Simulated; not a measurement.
# Cd2Se4O10, PBE: a self-consistent calculation at fixed positions

Program: an electronic-structure code (development build), plane waves with its own PAW datasets. The cell is a slab in vacuum. It was generated, and needn't be a real material.

## Input

Lengths are in Å, energies in eV and positions fractional. Keys for the starting density, mixing and convergence are left out.

```yaml
crystal:
  lattice:
    - [6.977255, 0.0, 0.0]
    - [1.435485, 5.62895, 0.0]
    - [0.0, 0.0, 21.34880577]
  atoms:
    - { symbol: Cd, position: [0.219727, 0.949973, 0.4774757] }
    - { symbol: Cd, position: [0.479663, 0.367254, 0.43319594] }
    - { symbol: Se, position: [0.957898, 0.449194, 0.39385558] }
    - { symbol: Se, position: [0.34557, 0.495879, 0.57946962] }
    - { symbol: Se, position: [0.745077, 0.880316, 0.50998702] }
    - { symbol: Se, position: [0.921569, 0.283611, 0.58581362] }
    - { symbol: O, position: [0.77783, 0.43011, 0.44732945] }
    - { symbol: O, position: [0.109877, 0.65371, 0.60370318] }
    - { symbol: O, position: [0.913704, 0.907971, 0.45444391] }
    - { symbol: O, position: [0.131047, 0.151286, 0.56153436] }
    - { symbol: O, position: [0.179198, 0.279224, 0.42723196] }
    - { symbol: O, position: [0.35102, 0.567214, 0.51417119] }
    - { symbol: O, position: [0.53223, 0.041999, 0.47859249] }
    - { symbol: O, position: [0.373879, 0.733937, 0.39208298] }
    - { symbol: O, position: [0.505713, 0.686643, 0.60791702] }
    - { symbol: O, position: [0.74637, 0.09562, 0.56018747] }
kpoints:
  mp_grid: { grid: [3, 3, 1], shift: [0.5, 0.5, 0.0] }
magnetization:
  spin_polarized: false
scf:
  occupations: { method: fermi_dirac }
hamiltonian:
  pseudopotentials: { kind: paw }
  xc: pbe
basis:
  ecutwfc: 420
```

## Result

- Free energy: -44039.5935 eV per cell, -2752.4746 eV per atom (its zero depends on the PAW datasets)
- Energy extrapolated to zero smearing: -44039.3802 eV per cell
- Valence electrons: 164
- k-points at the start of the run: 5
- Spin: not polarised

Electrons near each atom are the smooth valence density's integral over a sphere (radii in Å: Cd 1.40, Se 1.40, O 0.95). The spheres may overlap, only waves up to 11 Å⁻¹ are summed, and the values aren't ionic charges.

| Atom | Electrons |
|---|---|
| Cd 1 | 18.75 |
| Cd 2 | 18.83 |
| Se 3 | 15.67 |
| Se 4 | 17.39 |
| Se 5 | 16.95 |
| Se 6 | 15.95 |
| O 7 | 5.65 |
| O 8 | 5.60 |
| O 9 | 5.70 |
| O 10 | 5.86 |
| O 11 | 5.67 |
| O 12 | 6.18 |
| O 13 | 5.81 |
| O 14 | 5.37 |
| O 15 | 5.48 |
| O 16 | 5.83 |

Long-wave Fourier components of the smooth valence density, as its integral over the cell times exp(-iG·r), in electrons:

| h k l | d, Å | Re | Im |
|---|---|---|---|
| 0 0 1 | 21.349 | -147 | -2.33 |
| 0 0 2 | 10.674 | 103 | 4.40 |
| 0 0 3 | 7.116 | -46.9 | -6.29 |
| 1 0 0 | 6.761 | 0.99 | -13.3 |
| 1 0 1 | 6.445 | 0.69 | 13.0 |
| 1 0 -1 | 6.445 | 0.61 | 9.92 |
| 1 0 2 | 5.712 | -4.22 | -10.7 |
| 1 0 -2 | 5.712 | -5.16 | -2.78 |
| 0 1 0 | 5.629 | -14.0 | -12.1 |
| 0 1 1 | 5.443 | 4.36 | 13.0 |
| 0 1 -1 | 5.443 | 10.5 | 7.91 |
| 0 0 4 | 5.337 | -1.89 | 8.41 |
| 0 1 2 | 4.979 | 14.4 | -8.89 |
| 0 1 -2 | 4.979 | 4.72 | -1.90 |

This state isn't known to be the ground state.
